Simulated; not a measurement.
# S4KMo2, PBE: a self-consistent calculation at fixed positions

Program: an electronic-structure code (development build), plane waves with its own PAW datasets. The cell is a known structure type with other elements put in, at an estimated volume. It was generated, and needn't be a real material.

## Input

Lengths are in Å, energies in eV and positions fractional. Keys for the starting density, mixing and convergence are left out.

```yaml
crystal:
  lattice:
    - [0.0, 3.419301, 0.0]
    - [6.285978, 0.0, 0.0]
    - [-2.829979, 1.709651, -6.157574]
  atoms:
    - { symbol: S, position: [0.3675, 0.9726, 0.265] }
    - { symbol: S, position: [0.6325, 0.0274, 0.735] }
    - { symbol: K, position: [0.0, 0.0, 0.0] }
    - { symbol: S, position: [0.8938, 0.4493, 0.2124] }
    - { symbol: S, position: [0.1062, 0.5507, 0.7876] }
    - { symbol: Mo, position: [0.2561, 0.6904, 0.4878] }
    - { symbol: Mo, position: [0.7439, 0.3096, 0.5122] }
kpoints:
  mp_grid: { grid: [6, 3, 3], shift: [0.5, 0.0, 0.5] }
magnetization:
  spin_polarized: false
scf:
  occupations: { method: fermi_dirac, width: 0.0131 }
  lower_state_search: "off"
hamiltonian:
  pseudopotentials: { kind: paw }
  xc: pbe
basis:
  ecutwfc: 420
```

## Result

- Free energy: -15059.7696 eV per cell, -2151.3957 eV per atom (its zero depends on the PAW datasets)
- Energy extrapolated to zero smearing: -15059.7674 eV per cell
- Valence electrons: 61
- k-points at the start of the run: 27
- Spin: not polarised

Electrons near each atom are the smooth valence density's integral over a sphere (radii in Å: S 1.32, K 1.40, Mo 1.40). The spheres may overlap, only waves up to 11 Å⁻¹ are summed, and the values aren't ionic charges.

| Atom | Electrons |
|---|---|
| S 1 | 5.33 |
| S 2 | 5.33 |
| K 3 | 8.41 |
| S 4 | 5.36 |
| S 5 | 5.36 |
| Mo 6 | 12.39 |
| Mo 7 | 12.39 |

Long-wave Fourier components of the smooth valence density, as its integral over the cell times exp(-iG·r), in electrons:

| h k l | d, Å | Re | Im |
|---|---|---|---|
| 0 0 1 | 6.158 | -14.7 | 0.00 |
| 0 1 0 | 5.712 | -0.65 | 0.00 |
| 0 1 -1 | 5.482 | 12.3 | 0.00 |
| 0 1 1 | 3.518 | 10.6 | 0.00 |
| 0 1 -2 | 3.358 | 2.04 | 0.00 |
| 1 0 0 | 3.295 | 5.49 | 0.00 |
| 1 0 1 | 3.295 | 5.49 | 0.00 |
| 0 2 -1 | 3.139 | 13.1 | 0.00 |
| 0 0 2 | 3.079 | 10.3 | 0.00 |
| 1 -1 1 | 3.003 | 13.8 | 0.00 |
| 1 1 0 | 3.003 | 13.8 | 0.00 |
| 0 2 0 | 2.856 | 2.79 | 0.00 |
| 0 2 -2 | 2.741 | -14.7 | 0.00 |
| 1 1 1 | 2.725 | -15.4 | 0.00 |

This state isn't known to be the ground state.
